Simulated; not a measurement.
# Ge4N4O2, a composed functional: a self-consistent calculation at fixed positions

Program: an electronic-structure code (development build), plane waves with its own PAW datasets. The cell is a known structure type with other elements put in, at an estimated volume, with no exact symmetry. It was generated, and needn't be a real material.

## Input

Lengths are in Å, energies in eV and positions fractional. Keys for the starting density, mixing and convergence are left out.

```yaml
crystal:
  lattice:
    - [4.74530264, 2.94669995, -0.00364299]
    - [4.73613448, -2.93183773, -0.02357324]
    - [0.01490471, -0.01769308, -5.23078322]
  atoms:
    - { symbol: Ge, position: [0.319303, 0.02171, 0.64241] }
    - { symbol: Ge, position: [0.672432, 0.966184, 0.150337] }
    - { symbol: Ge, position: [0.979066, 0.668202, 0.64813] }
    - { symbol: Ge, position: [0.034062, 0.313987, 0.149773] }
    - { symbol: "N", position: [0.346389, 0.047552, 0.299239] }
    - { symbol: "N", position: [0.654842, 0.9331, 0.803474] }
    - { symbol: "N", position: [0.940198, 0.660445, 0.314445] }
    - { symbol: "N", position: [0.062133, 0.341537, 0.809723] }
    - { symbol: O, position: [0.26932, 0.734982, 0.783206] }
    - { symbol: O, position: [0.741691, 0.259518, 0.281611] }
kpoints:
  mp_grid: { grid: [4, 4, 4], shift: [0.0, 0.0, 0.0] }
magnetization:
  spin_polarized: false
scf:
  occupations: { method: methfessel_paxton, width: 0.0143 }
  lower_state_search: "off"
hamiltonian:
  pseudopotentials: { kind: paw }
  xc: { exchange: { slater: 0.36, rpbe: 0.64 }, correlation: pbe }
basis:
  ecutwfc: 420
```

## Result

- Free energy: -19666.8631 eV per cell, -1966.6863 eV per atom (its zero depends on the PAW datasets)
- Energy extrapolated to zero smearing: -19666.8631 eV per cell
- Valence electrons: 88
- k-points at the start of the run: 36
- Spin: not polarised

Electrons near each atom are the smooth valence density's integral over a sphere (radii in Å: Ge 1.40, N 1.02, O 0.95). The spheres may overlap, only waves up to 11 Å⁻¹ are summed, and the values aren't ionic charges.

| Atom | Electrons |
|---|---|
| Ge 1 | 13.95 |
| Ge 2 | 13.94 |
| Ge 3 | 14.03 |
| Ge 4 | 13.92 |
| N 5 | 5.09 |
| N 6 | 4.99 |
| N 7 | 5.05 |
| N 8 | 5.06 |
| O 9 | 5.60 |
| O 10 | 5.58 |

Long-wave Fourier components of the smooth valence density, as the integral over the cell of the density times exp(-iG·r), in electrons:

| h k l | d, Å | Re | Im |
|---|---|---|---|
| 0 0 1 | 5.231 | -0.51 | -0.41 |
| 1 0 0 | 5.003 | 14.8 | -1.19 |
| 0 1 0 | 4.989 | 15.3 | 0.83 |
| 1 1 0 | 4.741 | -30.5 | -1.56 |
| 0 1 1 | 3.626 | -17.9 | -9.91 |
| 1 0 -1 | 3.620 | -18.5 | 7.76 |
| 1 0 1 | 3.611 | 17.5 | 8.34 |
| 0 1 -1 | 3.594 | 18.3 | -7.03 |
| 1 1 1 | 3.523 | -0.45 | 0.37 |
| 1 1 -1 | 3.503 | -0.05 | -0.70 |
| 1 -1 0 | 2.939 | -22.2 | 1.11 |
| 2 1 0 | 2.787 | -28.7 | -0.20 |
| 1 2 0 | 2.780 | -28.7 | -2.65 |
| 0 0 2 | 2.615 | -26.8 | -22.5 |

This state isn't known to be the ground state.
